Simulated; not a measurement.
# SnO2La2, PBE: a self-consistent calculation at fixed positions

Program: an electronic-structure code (development build), plane waves with its own PAW datasets. The cell is a known structure type with other elements put in, at an estimated volume. It was generated, and needn't be a real material.

## Input

Lengths are in Å, energies in eV and positions fractional. Keys for the starting density, mixing and convergence are left out.

```yaml
crystal:
  lattice:
    - [0.0, 4.033931, 0.0]
    - [4.033931, 0.0, 0.0]
    - [2.016966, 2.016966, -6.406389]
  atoms:
    - { symbol: Sn, position: [0.0, 0.0, 0.0] }
    - { symbol: O, position: [0.25, 0.75, 0.5] }
    - { symbol: O, position: [0.75, 0.25, 0.5] }
    - { symbol: La, position: [0.34175, 0.34175, 0.3165] }
    - { symbol: La, position: [0.65825, 0.65825, 0.6835] }
kpoints:
  mp_grid: { grid: [5, 5, 3], shift: [0.0, 0.0, 0.5] }
magnetization:
  spin_polarized: false
scf:
  occupations: { method: fermi_dirac }
  lower_state_search: "off"
hamiltonian:
  pseudopotentials: { kind: paw }
  xc: pbe
basis:
  ecutwfc: 420
```

## Result

- Free energy: -19666.3581 eV per cell, -3933.2716 eV per atom (its zero depends on the PAW datasets)
- Energy extrapolated to zero smearing: -19666.2805 eV per cell
- Valence electrons: 48
- k-points at the start of the run: 24
- Spin: not polarised

Electrons near each atom are the smooth valence density's integral over a sphere (radii in Å: Sn 1.40, O 0.95, La 1.40). The spheres may overlap, only waves up to 11 Å⁻¹ are summed, and the values aren't ionic charges.

| Atom | Electrons |
|---|---|
| Sn 1 | 12.25 |
| O 2 | 5.73 |
| O 3 | 5.73 |
| La 4 | 8.37 |
| La 5 | 8.37 |

Long-wave Fourier components of the smooth valence density, as its integral over the cell times exp(-iG·r), in electrons:

| h k l | d, Å | Re | Im |
|---|---|---|---|
| 0 0 1 | 6.406 | -6.13 | 0.00 |
| 0 1 0 | 3.848 | 3.62 | 0.00 |
| 0 1 1 | 3.848 | 3.62 | 0.00 |
| 1 0 0 | 3.848 | 3.62 | 0.00 |
| 1 0 1 | 3.848 | 3.62 | 0.00 |
| 0 0 2 | 3.203 | 12.0 | 0.00 |
| 0 1 2 | 2.933 | 15.7 | 0.00 |
| 0 1 -1 | 2.933 | 15.7 | 0.00 |
| 1 0 2 | 2.933 | 15.7 | 0.00 |
| 1 0 -1 | 2.933 | 15.7 | 0.00 |
| 1 1 1 | 2.852 | 6.36 | 0.00 |
| 1 -1 0 | 2.852 | 6.36 | 0.00 |
| 1 1 0 | 2.606 | 12.7 | 0.00 |
| 1 1 2 | 2.606 | 12.7 | 0.00 |

This state isn't known to be the ground state.
